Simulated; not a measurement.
# V2O7Cs4Na2, PBE: a self-consistent calculation at fixed positions

Program: an electronic-structure code (development build), plane waves with its own PAW datasets. The cell is a crystal's, with a point defect. It was generated, and needn't be a real material.

## Input

Lengths are in Å, energies in eV and positions fractional. Keys for the starting density, mixing and convergence are left out.

```yaml
crystal:
  lattice:
    - [8.144447, -0.086036, 0.023869]
    - [-0.063992, 5.995903, -0.017449]
    - [-0.259219, -0.014231, 5.927821]
  atoms:
    - { symbol: V, position: [0.24085, 0.25381, 0.288288] }
    - { symbol: V, position: [0.762518, 0.747085, 0.709752] }
    - { symbol: O, position: [0.447819, 0.246375, 0.299173] }
    - { symbol: O, position: [0.553865, 0.747548, 0.697112] }
    - { symbol: Cs, position: [0.501788, 0.250363, 0.797214] }
    - { symbol: Cs, position: [0.49293, 0.75041, 0.201837] }
    - { symbol: O, position: [0.173519, 0.250759, 0.549335] }
    - { symbol: O, position: [0.824783, 0.747004, 0.444039] }
    - { symbol: Na, position: [0.022081, 0.254396, 0.864191] }
    - { symbol: Na, position: [0.976148, 0.747799, 0.13304] }
    - { symbol: O, position: [0.828553, 0.527211, 0.849571] }
    - { symbol: O, position: [0.167579, 0.024353, 0.150178] }
    - { symbol: O, position: [0.828693, 0.972488, 0.853962] }
    - { symbol: Cs, position: [0.814581, 0.244089, 0.338813] }
    - { symbol: Cs, position: [0.18409, 0.750885, 0.655243] }
kpoints:
  mp_grid: { grid: [3, 3, 3], shift: [0.0, 0.5, 0.0] }
magnetization:
  spin_polarized: false
scf:
  occupations: { method: fermi_dirac }
  lower_state_search: "off"
hamiltonian:
  pseudopotentials: { kind: paw }
  xc: pbe
basis:
  ecutwfc: 420
```

## Result

- Free energy: -35464.1582 eV per cell, -2364.2772 eV per atom (its zero depends on the PAW datasets)
- Energy extrapolated to zero smearing: -35464.1572 eV per cell
- Valence electrons: 122
- k-points at the start of the run: 14
- Spin: not polarised

Electrons near each atom are the smooth valence density's integral over a sphere (radii in Å: V 1.40, O 0.95, Cs 1.40, Na 1.40). The spheres may overlap, only waves up to 11 Å⁻¹ are summed, and the values aren't ionic charges.

| Atom | Electrons |
|---|---|
| V 1 | 14.52 |
| V 2 | 15.55 |
| O 3 | 5.71 |
| O 4 | 5.71 |
| Cs 5 | 6.73 |
| Cs 6 | 6.73 |
| O 7 | 5.74 |
| O 8 | 5.75 |
| Na 9 | 8.47 |
| Na 10 | 8.45 |
| O 11 | 5.77 |
| O 12 | 5.72 |
| O 13 | 5.75 |
| Cs 14 | 6.72 |
| Cs 15 | 6.72 |

Long-wave Fourier components of the smooth valence density, as its integral over the cell times exp(-iG·r), in electrons:

| h k l | d, Å | Re | Im |
|---|---|---|---|
| 1 0 0 | 8.136 | 12.1 | 5.09 |
| 0 1 0 | 5.995 | 4.91 | 1.05 |
| 0 0 1 | 5.928 | -2.16 | 4.08 |
| 1 0 -1 | 4.887 | 29.6 | 0.78 |
| 1 -1 0 | 4.877 | 30.7 | -5.18 |
| 1 1 0 | 4.778 | -26.1 | -3.82 |
| 1 0 1 | 4.701 | -14.9 | 5.05 |
| 0 1 -1 | 4.227 | 18.6 | 4.94 |
| 0 1 1 | 4.203 | -12.6 | -4.19 |
| 2 0 0 | 4.068 | -8.47 | 4.84 |
| 1 -1 -1 | 3.803 | 4.88 | -1.45 |
| 1 1 -1 | 3.773 | 3.59 | 0.52 |
| 1 -1 1 | 3.730 | -16.9 | -3.97 |
| 1 1 1 | 3.669 | 13.9 | -4.47 |

This state isn't known to be the ground state.
